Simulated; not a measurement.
# Cr4O6, PBE0: a self-consistent calculation at fixed positions

Program: an electronic-structure code (development build), plane waves with its own PAW datasets. The cell is strained, with displaced atoms. It was generated, and needn't be a real material.

## Input

Lengths are in Å, energies in eV and positions fractional. Keys for the starting density, mixing and convergence are left out.

```yaml
crystal:
  lattice:
    - [5.5402785, 0.00265001, -0.00879076]
    - [3.17993988, 4.26176893, 0.1417023]
    - [3.17185482, 1.69105229, 4.20026316]
  atoms:
    - { symbol: Cr, position: [0.09718363, 0.11945913, 0.08673805] }
    - { symbol: Cr, position: [0.39893023, 0.37721503, 0.4089926] }
    - { symbol: Cr, position: [0.87248405, 0.90568353, 0.9066382] }
    - { symbol: Cr, position: [0.60395224, 0.59966859, 0.59337768] }
    - { symbol: O, position: [0.68511994, 0.77562676, 0.2881543] }
    - { symbol: O, position: [0.2627831, 0.67445266, 0.81458003] }
    - { symbol: O, position: [0.78936745, 0.25245132, 0.69584285] }
    - { symbol: O, position: [0.30792575, 0.19885183, 0.75888929] }
    - { symbol: O, position: [0.75225121, 0.29483183, 0.20742186] }
    - { symbol: O, position: [0.21332761, 0.74093388, 0.29536589] }
kpoints:
  mp_grid: { grid: [3, 3, 3], shift: [0, 0, 0] }
magnetization:
  spin_polarized: false
scf:
  occupations: { method: fermi_dirac }
hamiltonian:
  pseudopotentials: { kind: paw }
  xc: pbe0
basis:
  ecutwfc: 420
```

## Result

The hybrid ran on the mesh above. Its free energy and density were then corrected to a 4×5×4 mesh, by adding the change that a PBE run showed between the two meshes.

- Free energy: -16877.6596 eV per cell, -1687.7660 eV per atom (its zero depends on the PAW datasets)
- Valence electrons: 92
- k-points at the start of the run: 14
- Spin: not polarised

Electrons near each atom are the smooth valence density's integral over a sphere (radii in Å: Cr 1.40, O 0.95). The spheres may overlap, only waves up to 11 Å⁻¹ are summed, and the values aren't ionic charges.

| Atom | Electrons |
|---|---|
| Cr 1 | 18.80 |
| Cr 2 | 18.67 |
| Cr 3 | 17.48 |
| Cr 4 | 20.27 |
| O 5 | 7.01 |
| O 6 | 6.18 |
| O 7 | 7.00 |
| O 8 | 6.67 |
| O 9 | 6.45 |
| O 10 | 6.53 |

Long-wave Fourier components of the smooth valence density, as its integral over the cell times exp(-iG·r), in electrons:

| h k l | d, Å | Re | Im |
|---|---|---|---|
| 1 1 1 | 4.660 | -1.43 | 0.14 |
| 1 0 0 | 4.194 | -2.67 | 1.59 |
| 0 0 1 | 4.145 | -0.56 | 0.38 |
| 0 1 0 | 3.898 | -1.34 | -2.64 |
| 0 1 1 | 3.678 | 21.8 | -0.50 |
| 1 1 0 | 3.635 | 17.9 | -0.07 |
| 1 0 1 | 3.597 | 21.9 | -1.88 |
| 2 1 1 | 2.753 | -37.4 | -3.29 |
| 1 1 2 | 2.744 | -35.7 | -2.86 |
| 1 2 1 | 2.613 | -36.5 | -1.56 |
| 1 0 -1 | 2.558 | 25.8 | -0.42 |
| 1 -1 0 | 2.428 | 24.0 | 2.37 |
| 0 1 -1 | 2.397 | 23.2 | -1.03 |
| 2 1 2 | 2.351 | 1.07 | -1.71 |

This state isn't known to be the ground state.
